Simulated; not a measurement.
# Yb2O5Cl2Sr3, r2SCAN: a self-consistent calculation at fixed positions

Program: an electronic-structure code (development build), plane waves with its own PAW datasets. The cell is a known structure type with other elements put in, at an estimated volume. It was generated, and needn't be a real material.

## Input

Lengths are in Å, energies in eV and positions fractional. Keys for the starting density, mixing and convergence are left out.

```yaml
crystal:
  lattice:
    - [0.0, 4.052311, 0.0]
    - [4.052311, 0.0, 0.0]
    - [2.026156, 2.026156, -12.818722]
  atoms:
    - { symbol: Yb, position: [0.92295, 0.92295, 0.1541] }
    - { symbol: Yb, position: [0.07705, 0.07705, 0.8459] }
    - { symbol: O, position: [0.0, 0.0, 0.0] }
    - { symbol: O, position: [0.41182, 0.91182, 0.17636] }
    - { symbol: O, position: [0.91182, 0.41182, 0.17636] }
    - { symbol: O, position: [0.58818, 0.08818, 0.82364] }
    - { symbol: O, position: [0.08818, 0.58818, 0.82364] }
    - { symbol: Cl, position: [0.79525, 0.79525, 0.4095] }
    - { symbol: Cl, position: [0.20475, 0.20475, 0.5905] }
    - { symbol: Sr, position: [0.5, 0.5, 0.0] }
    - { symbol: Sr, position: [0.34453, 0.34453, 0.31094] }
    - { symbol: Sr, position: [0.65547, 0.65547, 0.68906] }
kpoints:
  mp_grid: { grid: [5, 5, 2], shift: [0.0, 0.0, 0.0] }
magnetization:
  spin_polarized: false
scf:
  occupations: { method: fermi_dirac }
  lower_state_search: standard
hamiltonian:
  pseudopotentials: { kind: paw }
  xc: r2scan
basis:
  ecutwfc: 500
```

## Result

- Free energy: -43308.8027 eV per cell, -3609.0669 eV per atom (its zero depends on the PAW datasets)
- Energy extrapolated to zero smearing: -43308.6087 eV per cell
- Valence electrons: 122
- k-points at the start of the run: 18
- Spin: not polarised

Electrons near each atom are the smooth valence density's integral over a sphere (radii in Å: Yb 1.40, O 0.95, Cl 1.28, Sr 1.40). The spheres may overlap, only waves up to 11 Å⁻¹ are summed, and the values aren't ionic charges.

| Atom | Electrons |
|---|---|
| Yb 1 | 22.98 |
| Yb 2 | 22.98 |
| O 3 | 5.84 |
| O 4 | 5.79 |
| O 5 | 5.79 |
| O 6 | 5.79 |
| O 7 | 5.79 |
| Cl 8 | 6.24 |
| Cl 9 | 6.24 |
| Sr 10 | 7.96 |
| Sr 11 | 8.01 |
| Sr 12 | 8.01 |

Long-wave Fourier components of the smooth valence density, as its integral over the cell times exp(-iG·r), in electrons:

| h k l | d, Å | Re | Im |
|---|---|---|---|
| 0 0 1 | 12.819 | 34.0 | 0.00 |
| 0 0 2 | 6.409 | -22.1 | 0.00 |
| 0 0 3 | 4.273 | -34.2 | 0.00 |
| 0 1 0 | 4.003 | 28.5 | 0.00 |
| 0 1 1 | 4.003 | 28.5 | 0.00 |
| 1 0 0 | 4.003 | 28.5 | 0.00 |
| 1 0 1 | 4.003 | 28.5 | 0.00 |
| 0 1 2 | 3.662 | 8.11 | 0.00 |
| 1 0 2 | 3.662 | 8.11 | 0.00 |
| 0 1 -1 | 3.662 | 8.11 | 0.00 |
| 1 0 -1 | 3.662 | 8.11 | 0.00 |
| 0 0 4 | 3.205 | -25.5 | 0.00 |
| 0 1 -2 | 3.179 | -19.7 | 0.00 |
| 1 0 -2 | 3.179 | -19.7 | 0.00 |

This state isn't known to be the ground state.
